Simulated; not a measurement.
# V2Cu2Li2O8, r2SCAN: a self-consistent calculation at fixed positions

Program: an electronic-structure code (development build), plane waves with its own PAW datasets. The cell is strained, with displaced atoms. It was generated, and needn't be a real material.

## Input

Lengths are in Å, energies in eV and positions fractional. Keys for the starting density, mixing and convergence are left out.

```yaml
crystal:
  lattice:
    - [-0.025856, 5.820295, 0.037356]
    - [5.600102, -0.025153, -0.013604]
    - [2.797654, 2.869441, -4.352932]
  atoms:
    - { symbol: V, position: [0.623487, 0.367297, 0.251677] }
    - { symbol: V, position: [0.364099, 0.610291, 0.763982] }
    - { symbol: Cu, position: [0.997753, 0.992957, 0.009527] }
    - { symbol: Cu, position: [0.501211, 0.001877, 0.995996] }
    - { symbol: Li, position: [0.99968, 0.007399, 0.495463] }
    - { symbol: Li, position: [0.997591, 0.506532, 0.50613] }
    - { symbol: O, position: [0.241537, 0.246757, 0.510078] }
    - { symbol: O, position: [0.734065, 0.243681, 0.520625] }
    - { symbol: O, position: [0.746118, 0.751901, 0.497828] }
    - { symbol: O, position: [0.249992, 0.747974, 0.496732] }
    - { symbol: O, position: [0.254917, 0.25619, 0.000598] }
    - { symbol: O, position: [0.245984, 0.751352, 0.989341] }
    - { symbol: O, position: [0.752856, 0.241417, 0.010126] }
    - { symbol: O, position: [0.761616, 0.762861, 0.997764] }
kpoints:
  mp_grid: { grid: [4, 4, 4], shift: [0.0, 0.5, 0.5] }
magnetization:
  spin_polarized: false
scf:
  occupations: { method: fermi_dirac }
  lower_state_search: "off"
hamiltonian:
  pseudopotentials: { kind: paw }
  xc: r2scan
basis:
  ecutwfc: 500
```

## Result

- Free energy: -24060.7768 eV per cell, -1718.6269 eV per atom (its zero depends on the PAW datasets)
- Energy extrapolated to zero smearing: -24060.6220 eV per cell
- Valence electrons: 118
- k-points at the start of the run: 32
- Spin: not polarised

Electrons near each atom are the smooth valence density's integral over a sphere (radii in Å: V 1.40, Cu 1.40, Li 1.40, O 0.95). The spheres may overlap, only waves up to 11 Å⁻¹ are summed, and the values aren't ionic charges.

| Atom | Electrons |
|---|---|
| V 1 | 13.44 |
| V 2 | 14.04 |
| Cu 3 | 18.94 |
| Cu 4 | 18.76 |
| Li 5 | 3.46 |
| Li 6 | 3.50 |
| O 7 | 5.64 |
| O 8 | 5.66 |
| O 9 | 5.65 |
| O 10 | 5.66 |
| O 11 | 5.81 |
| O 12 | 5.76 |
| O 13 | 5.76 |
| O 14 | 5.70 |

Long-wave Fourier components of the smooth valence density, as its integral over the cell times exp(-iG·r), in electrons:

| h k l | d, Å | Re | Im |
|---|---|---|---|
| 1 0 0 | 4.871 | -9.55 | -0.19 |
| 1 0 1 | 4.814 | 10.9 | -1.20 |
| 0 1 1 | 4.724 | 19.2 | -0.53 |
| 0 1 0 | 4.703 | 19.3 | -0.45 |
| 0 0 1 | 4.364 | 28.7 | 0.35 |
| 1 -1 0 | 4.053 | -0.14 | -0.16 |
| 1 1 1 | 4.017 | -0.21 | 1.13 |
| 1 -1 -1 | 2.989 | 16.0 | 1.54 |
| 1 1 0 | 2.964 | 15.9 | 4.38 |
| 1 -1 1 | 2.952 | -15.9 | -0.60 |
| 1 1 2 | 2.948 | -16.0 | -0.35 |
| 2 0 1 | 2.910 | 9.03 | 0.86 |
| 0 2 1 | 2.800 | 39.8 | 2.61 |
| 1 0 -1 | 2.616 | -14.1 | 0.47 |

This state isn't known to be the ground state.
